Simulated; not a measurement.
# Fe2Cr4S8, r2SCAN: a self-consistent calculation at fixed positions

Program: an electronic-structure code (development build), plane waves with its own PAW datasets. The cell is a slab in vacuum. It was generated, and needn't be a real material.

## Input

Lengths are in Å, energies in eV and positions fractional. Keys for the starting density, mixing and convergence are left out.

```yaml
crystal:
  lattice:
    - [7.055375, 0.0, 0.0]
    - [-3.566711, 6.259114, 0.0]
    - [0.0, 0.0, 22.0287326]
  atoms:
    - { symbol: Fe, position: [0.040391, 0.00049, 0.38585969] }
    - { symbol: Fe, position: [0.362258, 0.653967, 0.45943313] }
    - { symbol: Cr, position: [0.860242, 0.665095, 0.5480228] }
    - { symbol: Cr, position: [0.387493, 0.176887, 0.5513112] }
    - { symbol: Cr, position: [0.69853, 0.316848, 0.42325221] }
    - { symbol: Cr, position: [0.873713, 0.159263, 0.55173104] }
    - { symbol: S, position: [0.545083, 0.013134, 0.48724498] }
    - { symbol: S, position: [0.726702, 0.854347, 0.6133702] }
    - { symbol: S, position: [0.714767, 0.343385, 0.61092227] }
    - { symbol: S, position: [0.197029, 0.853301, 0.61414031] }
    - { symbol: S, position: [0.015612, 0.494178, 0.48559421] }
    - { symbol: S, position: [0.188275, 0.327962, 0.61383953] }
    - { symbol: S, position: [0.541365, 0.484857, 0.48723725] }
    - { symbol: S, position: [0.04702, 0.013159, 0.49509291] }
kpoints:
  mp_grid: { grid: [3, 3, 1], shift: [0.5, 0.5, 0.0] }
magnetization:
  spin_polarized: false
scf:
  occupations: { method: fermi_dirac }
  lower_state_search: "off"
hamiltonian:
  pseudopotentials: { kind: paw }
  xc: r2scan
efield:
  axis: 3
  dipole_correction: true
  amplitude: 0.147
basis:
  ecutwfc: 500
```

## Result

- Free energy: -29738.2086 eV per cell, -2124.1578 eV per atom (its zero depends on the PAW datasets)
- Energy extrapolated to zero smearing: -29737.7253 eV per cell
- Valence electrons: 136
- k-points at the start of the run: 5
- Spin: not polarised

Electrons near each atom are the smooth valence density's integral over a sphere (radii in Å: Fe 1.40, Cr 1.40, S 1.32). The spheres may overlap, only waves up to 11 Å⁻¹ are summed, and the values aren't ionic charges.

| Atom | Electrons |
|---|---|
| Fe 1 | 14.93 |
| Fe 2 | 15.57 |
| Cr 3 | 13.23 |
| Cr 4 | 13.28 |
| Cr 5 | 13.01 |
| Cr 6 | 13.36 |
| S 7 | 5.41 |
| S 8 | 5.10 |
| S 9 | 5.23 |
| S 10 | 5.04 |
| S 11 | 5.44 |
| S 12 | 5.07 |
| S 13 | 5.47 |
| S 14 | 5.40 |

Long-wave Fourier components of the smooth valence density, as its integral over the cell times exp(-iG·r), in electrons:

| h k l | d, Å | Re | Im |
|---|---|---|---|
| 0 0 1 | 22.029 | -121 | 5.90 |
| 0 0 2 | 11.014 | 81.5 | -9.11 |
| 0 0 3 | 7.343 | -36.0 | 9.04 |
| 0 1 0 | 6.259 | 8.07 | -12.4 |
| 1 -1 0 | 6.163 | 5.83 | -10.9 |
| 1 0 0 | 6.130 | 9.67 | 8.45 |
| 0 1 1 | 6.021 | -3.02 | 8.46 |
| 0 1 -1 | 6.021 | -6.39 | 12.8 |
| 1 -1 1 | 5.935 | -2.30 | 6.81 |
| 1 -1 -1 | 5.935 | -4.09 | 11.0 |
| 1 0 1 | 5.906 | -9.12 | -9.36 |
| 1 0 -1 | 5.906 | -3.24 | -6.20 |
| 0 0 4 | 5.507 | 0.70 | -7.55 |
| 0 1 2 | 5.442 | -7.11 | -4.87 |

This state isn't known to be the ground state.
